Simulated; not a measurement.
# F12Cl2Rb4, PBE: a self-consistent calculation at fixed positions

Program: an electronic-structure code (development build), plane waves with its own PAW datasets. The cell is a slab in vacuum. It was generated, and needn't be a real material.

## Input

Lengths are in Å, energies in eV and positions fractional. Keys for the starting density, mixing and convergence are left out.

```yaml
crystal:
  lattice:
    - [6.344517, 0.0, 0.0]
    - [3.292975, 5.492414, 0.0]
    - [0.0, 0.0, 24.76084753]
  atoms:
    - { symbol: F, position: [0.437667, 0.059358, 0.42886432] }
    - { symbol: F, position: [0.750781, 0.397089, 0.63801886] }
    - { symbol: F, position: [0.306948, 0.296216, 0.36192175] }
    - { symbol: F, position: [0.633383, 0.629162, 0.56445682] }
    - { symbol: F, position: [0.91884, 0.275288, 0.36152272] }
    - { symbol: F, position: [0.239103, 0.610144, 0.56167368] }
    - { symbol: F, position: [0.050268, 0.037876, 0.42828125] }
    - { symbol: F, position: [0.355461, 0.371514, 0.64262731] }
    - { symbol: F, position: [0.052962, 0.427511, 0.44657536] }
    - { symbol: F, position: [0.365507, 0.787014, 0.63893235] }
    - { symbol: F, position: [0.300175, 0.929616, 0.36226891] }
    - { symbol: F, position: [0.593201, 0.283926, 0.56346888] }
    - { symbol: Cl, position: [0.156052, 0.214327, 0.39822134] }
    - { symbol: Cl, position: [0.525483, 0.473266, 0.60122153] }
    - { symbol: Rb, position: [0.519281, 0.509681, 0.45450316] }
    - { symbol: Rb, position: [0.852242, 0.858907, 0.65700979] }
    - { symbol: Rb, position: [0.851321, 0.826114, 0.34299021] }
    - { symbol: Rb, position: [0.149612, 0.168928, 0.5536137] }
kpoints:
  mp_grid: { grid: [4, 4, 1], shift: [0.0, 0.5, 0.0] }
magnetization:
  spin_polarized: false
scf:
  occupations: { method: fermi_dirac }
hamiltonian:
  pseudopotentials: { kind: paw }
  xc: pbe
basis:
  ecutwfc: 420
```

## Result

- Free energy: -24910.2491 eV per cell, -1383.9027 eV per atom (its zero depends on the PAW datasets)
- Energy extrapolated to zero smearing: -24910.1065 eV per cell
- Valence electrons: 134
- k-points at the start of the run: 8
- Spin: not polarised

Electrons near each atom are the smooth valence density's integral over a sphere (radii in Å: F 0.96, Cl 1.28, Rb 1.40). The spheres may overlap, only waves up to 11 Å⁻¹ are summed, and the values aren't ionic charges.

| Atom | Electrons |
|---|---|
| F 1 | 6.78 |
| F 2 | 6.87 |
| F 3 | 6.85 |
| F 4 | 6.77 |
| F 5 | 6.83 |
| F 6 | 6.72 |
| F 7 | 6.77 |
| F 8 | 6.72 |
| F 9 | 6.78 |
| F 10 | 6.69 |
| F 11 | 6.73 |
| F 12 | 7.04 |
| Cl 13 | 8.61 |
| Cl 14 | 9.19 |
| Rb 15 | 7.44 |
| Rb 16 | 7.42 |
| Rb 17 | 7.43 |
| Rb 18 | 7.44 |

Long-wave Fourier components of the smooth valence density, as its integral over the cell times exp(-iG·r), in electrons:

| h k l | d, Å | Re | Im |
|---|---|---|---|
| 0 0 1 | 24.761 | -103 | 0.32 |
| 0 0 2 | 12.380 | 32.3 | -0.34 |
| 0 0 3 | 8.254 | 31.6 | 0.03 |
| 0 0 4 | 6.190 | -54.2 | 0.03 |
| 1 1 0 | 5.546 | 6.00 | -12.7 |
| 0 1 0 | 5.492 | -9.68 | -16.4 |
| 1 0 0 | 5.441 | -7.05 | -15.4 |
| 1 1 1 | 5.412 | -13.5 | 28.2 |
| 1 1 -1 | 5.412 | 1.95 | -3.44 |
| 0 1 1 | 5.362 | 0.82 | -1.16 |
| 0 1 -1 | 5.362 | 19.5 | 31.3 |
| 1 0 1 | 5.315 | -1.32 | -1.00 |
| 1 0 -1 | 5.315 | 15.4 | 28.9 |
| 1 1 2 | 5.061 | 15.4 | -32.9 |

This state isn't known to be the ground state.
